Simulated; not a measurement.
# O6WSr2NiF, r2SCAN: a self-consistent calculation at fixed positions

Program: an electronic-structure code (development build), plane waves with its own PAW datasets. The cell is a crystal's, with a point defect. It was generated, and needn't be a real material.

## Input

Lengths are in Å, energies in eV and positions fractional. Keys for the starting density, mixing and convergence are left out.

```yaml
crystal:
  lattice:
    - [0.014784, 4.02866, 4.015889]
    - [4.05575, -0.014198, 4.044871]
    - [4.012395, 4.014288, 0.029157]
  atoms:
    - { symbol: O, position: [0.754445, 0.249626, 0.243666] }
    - { symbol: O, position: [0.252026, 0.749066, 0.255541] }
    - { symbol: O, position: [0.254705, 0.755642, 0.742636] }
    - { symbol: O, position: [0.74593, 0.256109, 0.754404] }
    - { symbol: O, position: [0.262842, 0.253755, 0.739913] }
    - { symbol: O, position: [0.747937, 0.759249, 0.247207] }
    - { symbol: W, position: [0.002312, 0.995083, 0.000993] }
    - { symbol: Sr, position: [0.245081, 0.261678, 0.248827] }
    - { symbol: Sr, position: [0.75126, 0.759485, 0.751983] }
    - { symbol: Ni, position: [0.491244, 0.495788, 0.502577] }
    - { symbol: F, position: [0.452645, 0.222059, 0.776509] }
kpoints:
  mp_grid: { grid: [4, 4, 4], shift: [0.5, 0.5, 0.5] }
magnetization:
  spin_polarized: false
scf:
  occupations: { method: cold, width: 0.0431 }
  lower_state_search: "off"
hamiltonian:
  pseudopotentials: { kind: paw }
  xc: r2scan
basis:
  ecutwfc: 500
```

## Result

- Free energy: -27567.1195 eV per cell, -2506.1018 eV per atom (its zero depends on the PAW datasets)
- Energy extrapolated to zero smearing: -27567.1200 eV per cell
- Valence electrons: 95
- k-points at the start of the run: 32
- Spin: not polarised

Electrons near each atom are the smooth valence density's integral over a sphere (radii in Å: O 0.95, W 1.40, Sr 1.40, Ni 1.38, F 0.96). The spheres may overlap, only waves up to 11 Å⁻¹ are summed, and the values aren't ionic charges.

| Atom | Electrons |
|---|---|
| O 1 | 5.72 |
| O 2 | 5.72 |
| O 3 | 5.72 |
| O 4 | 5.79 |
| O 5 | 6.83 |
| O 6 | 5.72 |
| W 7 | 12.86 |
| Sr 8 | 8.00 |
| Sr 9 | 8.01 |
| Ni 10 | 19.53 |
| F 11 | 7.90 |

Long-wave Fourier components of the smooth valence density, as its integral over the cell times exp(-iG·r), in electrons:

| h k l | d, Å | Re | Im |
|---|---|---|---|
| 0 1 0 | 4.679 | -4.44 | -5.89 |
| 1 1 1 | 4.657 | -11.5 | -2.51 |
| 1 0 0 | 4.635 | -11.8 | -2.52 |
| 0 0 1 | 4.613 | -4.77 | 5.94 |
| 1 0 1 | 4.029 | 23.1 | -4.97 |
| 0 1 1 | 4.026 | 28.3 | 0.51 |
| 1 1 0 | 4.016 | 20.2 | 7.41 |
| 1 2 1 | 2.864 | 17.7 | 5.22 |
| 1 -1 0 | 2.858 | 20.4 | -4.27 |
| 2 1 1 | 2.844 | 24.0 | 4.52 |
| 0 1 -1 | 2.844 | 15.3 | -1.36 |
| 1 1 2 | 2.838 | 20.4 | -4.47 |
| 1 0 -1 | 2.823 | 17.7 | 7.08 |
| 0 2 1 | 2.442 | -5.94 | -4.58 |

This state isn't known to be the ground state.
